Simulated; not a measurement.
# O4Zr2, r2SCAN: a self-consistent calculation at fixed positions

Program: an electronic-structure code (development build), plane waves with its own PAW datasets. The cell is strained, with displaced atoms. It was generated, and needn't be a real material.

## Input

Lengths are in Å, energies in eV and positions fractional. Keys for the starting density, mixing and convergence are left out.

```yaml
crystal:
  lattice:
    - [3.59296163, 0.01814045, 0.0154894]
    - [0.01814045, 3.63756732, -0.02475176]
    - [0.02234731, -0.03571058, 5.21070154]
  atoms:
    - { symbol: O, position: [0.98661524, 0.48960782, 0.05995784] }
    - { symbol: O, position: [0.98808335, 0.49806622, 0.55182092] }
    - { symbol: O, position: [0.51016899, 0.02637404, 0.45691374] }
    - { symbol: O, position: [0.48779597, 0.9810564, 0.95833013] }
    - { symbol: Zr, position: [0.99641152, 0.00776735, 0.00354678] }
    - { symbol: Zr, position: [0.48499859, 0.48573001, 0.5025459] }
kpoints:
  mp_grid: { grid: [5, 5, 4], shift: [0.5, 0.5, 0.5] }
magnetization:
  spin_polarized: false
scf:
  occupations: { method: fermi_dirac, width: 0.0208 }
  lower_state_search: "off"
hamiltonian:
  pseudopotentials: { kind: paw }
  xc: r2scan
total_charge: -2
basis:
  ecutwfc: 500
```

## Result

- Free energy: -10636.2911 eV per cell, -1772.7152 eV per atom (its zero depends on the PAW datasets)
- Energy extrapolated to zero smearing: -10636.2882 eV per cell
- Valence electrons: 50
- k-points at the start of the run: 50
- Spin: not polarised

Electrons near each atom are the smooth valence density's integral over a sphere (radii in Å: O 0.95, Zr 1.40). The spheres may overlap, only waves up to 11 Å⁻¹ are summed, and the values aren't ionic charges.

| Atom | Electrons |
|---|---|
| O 1 | 6.10 |
| O 2 | 6.14 |
| O 3 | 6.16 |
| O 4 | 6.14 |
| Zr 5 | 12.27 |
| Zr 6 | 12.45 |

Long-wave Fourier components of the smooth valence density, as its integral over the cell times exp(-iG·r), in electrons:

| h k l | d, Å | Re | Im |
|---|---|---|---|
| 0 0 1 | 5.210 | -0.09 | -0.36 |
| 0 1 0 | 3.637 | -0.07 | -1.67 |
| 1 0 0 | 3.593 | 0.05 | 0.19 |
| 0 1 -1 | 3.002 | 12.5 | 1.33 |
| 1 0 1 | 2.970 | 12.0 | -0.30 |
| 0 1 1 | 2.963 | 11.6 | 1.22 |
| 1 0 -1 | 2.946 | 11.5 | 0.51 |
| 0 0 2 | 2.605 | 23.6 | -1.53 |
| 1 1 0 | 2.569 | -6.22 | -0.04 |
| 1 -1 0 | 2.543 | -6.39 | -0.21 |
| 1 1 -1 | 2.307 | -0.16 | -2.79 |
| 1 1 1 | 2.301 | 0.41 | -2.47 |
| 1 -1 1 | 2.300 | -0.06 | 1.15 |
| 1 -1 -1 | 2.271 | 0.11 | 0.77 |

This state isn't known to be the ground state.
